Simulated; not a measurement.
# Sr2Ga2H2Si2, r2SCAN: a self-consistent calculation at fixed positions

Program: an electronic-structure code (development build), plane waves with its own PAW datasets. The cell is disordered. It was generated, and needn't be a real material.

## Input

Lengths are in Å, energies in eV and positions fractional. Keys for the starting density, mixing and convergence are left out.

```yaml
crystal:
  lattice:
    - [4.976068, -0.590414, 0.640028]
    - [0.451316, 5.846516, -0.358315]
    - [-0.34694, 0.011524, 5.178297]
  atoms:
    - { symbol: Sr, position: [0.936956, 0.162075, 0.548952] }
    - { symbol: Sr, position: [0.406867, 0.271087, 0.030796] }
    - { symbol: Ga, position: [0.740269, 0.650745, 0.602341] }
    - { symbol: Ga, position: [0.669507, 0.753012, 0.098641] }
    - { symbol: H, position: [0.946386, 0.081996, 0.014301] }
    - { symbol: H, position: [0.577662, 0.931828, 0.774308] }
    - { symbol: Si, position: [0.202896, 0.807421, 0.8219] }
    - { symbol: Si, position: [0.122798, 0.682984, 0.265462] }
kpoints:
  mp_grid: { grid: [4, 3, 4], shift: [0.5, 0.0, 0.0] }
magnetization:
  spin_polarized: false
scf:
  occupations: { method: fermi_dirac }
  lower_state_search: "off"
hamiltonian:
  pseudopotentials: { kind: paw }
  xc: r2scan
basis:
  ecutwfc: 500
```

## Result

- Free energy: -15999.2392 eV per cell, -1999.9049 eV per atom (its zero depends on the PAW datasets)
- Energy extrapolated to zero smearing: -15999.1857 eV per cell
- Valence electrons: 56
- k-points at the start of the run: 24
- Spin: not polarised

Electrons near each atom are the smooth valence density's integral over a sphere (radii in Å: Sr 1.40, Ga 1.40, H 0.66, Si 1.40). The spheres may overlap, only waves up to 11 Å⁻¹ are summed, and the values aren't ionic charges.

| Atom | Electrons |
|---|---|
| Sr 1 | 8.11 |
| Sr 2 | 8.10 |
| Ga 3 | 12.07 |
| Ga 4 | 12.01 |
| H 5 | 0.61 |
| H 6 | 0.64 |
| Si 7 | 3.18 |
| Si 8 | 3.26 |

Long-wave Fourier components of the smooth valence density, as the integral over the cell of the density times exp(-iG·r), in electrons:

| h k l | d, Å | Re | Im |
|---|---|---|---|
| 0 1 0 | 5.857 | -2.09 | 12.1 |
| 0 0 1 | 5.171 | 2.32 | 1.54 |
| 1 0 0 | 5.037 | -2.72 | 16.2 |
| 0 1 -1 | 3.999 | 1.22 | 1.34 |
| 1 -1 0 | 3.906 | 19.3 | 0.48 |
| 0 1 1 | 3.764 | 3.57 | 0.26 |
| 1 1 0 | 3.737 | -12.1 | -7.94 |
| 1 0 1 | 3.716 | -14.7 | -3.04 |
| 1 0 -1 | 3.509 | -9.68 | -9.41 |
| 1 -1 1 | 3.253 | 6.29 | -0.66 |
| 1 1 1 | 3.034 | -1.83 | 9.47 |
| 1 1 -1 | 3.024 | -9.18 | 5.68 |
| 1 -1 -1 | 2.997 | -0.72 | 0.76 |
| 0 2 0 | 2.929 | -18.2 | -11.2 |

This state isn't known to be the ground state.
